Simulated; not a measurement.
# Cr4P4, a composed functional: a self-consistent calculation at fixed positions

Program: an electronic-structure code (development build), plane waves with its own PAW datasets. The cell is strained, with displaced atoms. It was generated, and needn't be a real material.

## Input

Lengths are in Å, energies in eV and positions fractional. Keys for the starting density, mixing and convergence are left out.

```yaml
crystal:
  lattice:
    - [5.934898, 0.016622, -0.011564]
    - [0.015016, 5.317018, -0.155222]
    - [-0.006093, -0.090542, 3.204063]
  atoms:
    - { symbol: Cr, position: [0.144894, 0.997333, 0.259361] }
    - { symbol: Cr, position: [0.794254, 0.992862, 0.728354] }
    - { symbol: Cr, position: [0.665, 0.492566, 0.699629] }
    - { symbol: Cr, position: [0.337351, 0.526286, 0.198804] }
    - { symbol: P, position: [0.632523, 0.202932, 0.178888] }
    - { symbol: P, position: [0.37749, 0.805049, 0.734557] }
    - { symbol: P, position: [0.136483, 0.312077, 0.780089] }
    - { symbol: P, position: [0.884768, 0.649146, 0.171916] }
kpoints:
  mp_grid: { grid: [3, 4, 6], shift: [0.0, 0.5, 0.5] }
magnetization:
  spin_polarized: false
scf:
  occupations: { method: fermi_dirac, width: 0.0646 }
  lower_state_search: "off"
hamiltonian:
  pseudopotentials: { kind: paw }
  xc: { exchange: { pbe: 0.33, b88: 0.67 }, correlation: pbe }
basis:
  ecutwfc: 420
```

## Result

- Free energy: -16559.8082 eV per cell, -2069.9760 eV per atom (its zero depends on the PAW datasets)
- Energy extrapolated to zero smearing: -16559.7558 eV per cell
- Valence electrons: 76
- k-points at the start of the run: 36
- Spin: not polarised

Electrons near each atom are the smooth valence density's integral over a sphere (radii in Å: Cr 1.40, P 1.39). The spheres may overlap, only waves up to 11 Å⁻¹ are summed, and the values aren't ionic charges.

| Atom | Electrons |
|---|---|
| Cr 1 | 13.94 |
| Cr 2 | 14.07 |
| Cr 3 | 14.40 |
| Cr 4 | 14.37 |
| P 5 | 5.41 |
| P 6 | 5.19 |
| P 7 | 5.06 |
| P 8 | 5.04 |

Long-wave Fourier components of the smooth valence density, as the integral over the cell of the density times exp(-iG·r), in electrons:

| h k l | d, Å | Re | Im |
|---|---|---|---|
| 1 0 0 | 5.935 | -1.77 | 2.07 |
| 0 1 0 | 5.311 | -1.07 | 1.70 |
| 1 1 0 | 3.968 | 19.9 | 0.81 |
| 1 -1 0 | 3.947 | 15.8 | 1.86 |
| 0 0 1 | 3.200 | 0.23 | 0.36 |
| 2 0 0 | 2.967 | -19.2 | -3.99 |
| 1 0 -1 | 2.821 | 26.0 | -1.55 |
| 0 1 -1 | 2.813 | -3.45 | -0.07 |
| 1 0 1 | 2.812 | -26.6 | -7.91 |
| 0 1 1 | 2.674 | -0.80 | 0.20 |
| 0 2 0 | 2.655 | 30.4 | -1.24 |
| 2 1 0 | 2.596 | -7.44 | -4.33 |
| 2 -1 0 | 2.584 | 4.59 | -3.65 |
| 1 1 -1 | 2.548 | -1.38 | 8.41 |

This state isn't known to be the ground state. Spin polarisation was switched off, and a magnetic state may lie much lower.
